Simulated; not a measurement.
# Sb3CuHf2CaB6, r2SCAN: a self-consistent calculation at fixed positions

Program: an electronic-structure code (development build), plane waves with its own PAW datasets. The cell is a stack of two films. It was generated, and needn't be a real material.

## Input

Lengths are in Å, energies in eV and positions fractional. Keys for the starting density, mixing and convergence are left out.

```yaml
crystal:
  lattice:
    - [3.842062, -0.009698, -0.024753]
    - [-0.009698, 3.97566, 0.039842]
    - [-0.080528, 0.129616, 13.170781]
  atoms:
    - { symbol: Sb, position: [0.711366, 0.273337, 0.299445] }
    - { symbol: Cu, position: [0.266721, 0.768879, 0.313669] }
    - { symbol: Hf, position: [0.733562, 0.766398, 0.481158] }
    - { symbol: Hf, position: [0.226962, 0.268188, 0.143652] }
    - { symbol: Sb, position: [0.755694, 0.760016, 0.074672] }
    - { symbol: Sb, position: [0.20816, 0.312404, 0.547956] }
    - { symbol: Ca, position: [0.108829, 0.498811, 0.758173] }
    - { symbol: B, position: [0.274967, 0.928685, 0.92336] }
    - { symbol: B, position: [0.904055, 0.96125, 0.930588] }
    - { symbol: B, position: [0.614347, 0.66451, 0.92266] }
    - { symbol: B, position: [0.595637, 0.249469, 0.926922] }
    - { symbol: B, position: [0.607674, 0.971024, 0.822323] }
    - { symbol: B, position: [0.60988, 0.973669, 0.681979] }
kpoints:
  mp_grid: { grid: [5, 5, 2], shift: [0.0, 0.0, 0.0] }
magnetization:
  spin_polarized: false
scf:
  occupations: { method: fermi_dirac }
  lower_state_search: "off"
hamiltonian:
  pseudopotentials: { kind: paw }
  xc: r2scan
basis:
  ecutwfc: 500
```

## Result

- Free energy: -60352.3594 eV per cell, -4642.4892 eV per atom (its zero depends on the PAW datasets)
- Energy extrapolated to zero smearing: -60352.2645 eV per cell
- Valence electrons: 144
- k-points at the start of the run: 26
- Spin: not polarised

Electrons near each atom are the smooth valence density's integral over a sphere (radii in Å: Sb 1.40, Cu 1.40, Hf 1.40, Ca 1.40, B 1.15). The spheres may overlap, only waves up to 11 Å⁻¹ are summed, and the values aren't ionic charges.

| Atom | Electrons |
|---|---|
| Sb 1 | 13.34 |
| Cu 2 | 18.58 |
| Hf 3 | 23.90 |
| Hf 4 | 24.01 |
| Sb 5 | 13.58 |
| Sb 6 | 13.32 |
| Ca 7 | 8.47 |
| B 8 | 3.65 |
| B 9 | 4.06 |
| B 10 | 3.80 |
| B 11 | 3.42 |
| B 12 | 3.22 |
| B 13 | 2.44 |

Long-wave Fourier components of the smooth valence density, as its integral over the cell times exp(-iG·r), in electrons:

| h k l | d, Å | Re | Im |
|---|---|---|---|
| 0 0 1 | 13.168 | -11.2 | -36.2 |
| 0 0 2 | 6.584 | 7.29 | -5.71 |
| 0 0 3 | 4.389 | -19.2 | -5.24 |
| 0 1 0 | 3.975 | -3.74 | 7.85 |
| 1 0 0 | 3.842 | 0.33 | -5.59 |
| 0 1 1 | 3.826 | 0.88 | -17.7 |
| 0 1 -1 | 3.785 | 4.69 | -12.6 |
| 1 0 -1 | 3.700 | 10.5 | -12.6 |
| 1 0 1 | 3.676 | -7.04 | -3.92 |
| 0 1 2 | 3.433 | -20.8 | 24.2 |
| 0 1 -2 | 3.373 | 30.7 | 12.2 |
| 1 0 -2 | 3.336 | 13.7 | 34.6 |
| 1 0 2 | 3.300 | -15.7 | 18.3 |
| 0 0 4 | 3.292 | 6.37 | -20.3 |

This state isn't known to be the ground state.
